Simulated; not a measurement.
# Si2Se2Zr2, Hartree-Fock: a self-consistent calculation at fixed positions

Program: an electronic-structure code (development build), plane waves with its own PAW datasets. The cell is strained, with displaced atoms. It was generated, and needn't be a real material.

## Input

Lengths are in Å, energies in eV and positions fractional. Keys for the starting density, mixing and convergence are left out.

```yaml
crystal:
  lattice:
    - [3.622856, -0.003872, 0.000322]
    - [-0.003872, 3.626986, 0.001784]
    - [0.000743, 0.004115, 8.373359]
  atoms:
    - { symbol: Si, position: [0.995108, 0.001358, 0.987363] }
    - { symbol: Si, position: [0.52618, 0.490795, 0.994074] }
    - { symbol: Se, position: [0.498864, 0.984866, 0.622078] }
    - { symbol: Se, position: [0.003953, 0.486513, 0.381309] }
    - { symbol: Zr, position: [0.508627, 0.002029, 0.253874] }
    - { symbol: Zr, position: [0.989446, 0.510926, 0.743019] }
kpoints:
  mp_grid: { grid: [3, 3, 1], shift: [0, 0, 0] }
magnetization:
  spin_polarized: false
scf:
  occupations: { method: gaussian, width: 0.201 }
hamiltonian:
  pseudopotentials: { kind: paw }
  xc: hf
basis:
  ecutwfc: 420
```

## Result

The hybrid ran on the mesh above. Its free energy and density were then corrected to a 5×5×2 mesh, by adding the change that a PBE run showed between the two meshes.

- Free energy: -20386.0884 eV per cell, -3397.6814 eV per atom (its zero depends on the PAW datasets)
- Valence electrons: 64
- k-points at the start of the run: 5
- Spin: not polarised

Electrons near each atom are the smooth valence density's integral over a sphere (radii in Å: Si 1.40, Se 1.40, Zr 1.40). The spheres may overlap, only waves up to 11 Å⁻¹ are summed, and the values aren't ionic charges.

| Atom | Electrons |
|---|---|
| Si 1 | 3.63 |
| Si 2 | 3.64 |
| Se 3 | 15.36 |
| Se 4 | 15.34 |
| Zr 5 | 9.74 |
| Zr 6 | 9.87 |

Long-wave Fourier components of the smooth valence density, as the integral over the cell of the density times exp(-iG·r), in electrons:

| h k l | d, Å | Re | Im |
|---|---|---|---|
| 0 0 1 | 8.373 | -15.8 | 0.64 |
| 0 0 2 | 4.187 | -10.1 | 0.15 |
| 0 1 0 | 3.627 | -0.04 | 0.41 |
| 1 0 0 | 3.623 | 0.06 | 0.83 |
| 0 1 1 | 3.329 | -1.70 | 2.95 |
| 0 1 -1 | 3.327 | 2.27 | -3.34 |
| 1 0 1 | 3.325 | -0.50 | -2.53 |
| 1 0 -1 | 3.325 | -0.02 | 3.65 |
| 0 0 3 | 2.791 | 15.8 | -0.13 |
| 0 1 2 | 2.743 | 1.46 | -20.2 |
| 0 1 -2 | 2.740 | -2.34 | 19.4 |
| 1 0 2 | 2.740 | 0.60 | 19.5 |
| 1 0 -2 | 2.739 | 0.26 | -20.4 |
| 1 -1 0 | 2.566 | -27.4 | 1.35 |

This state isn't known to be the ground state.
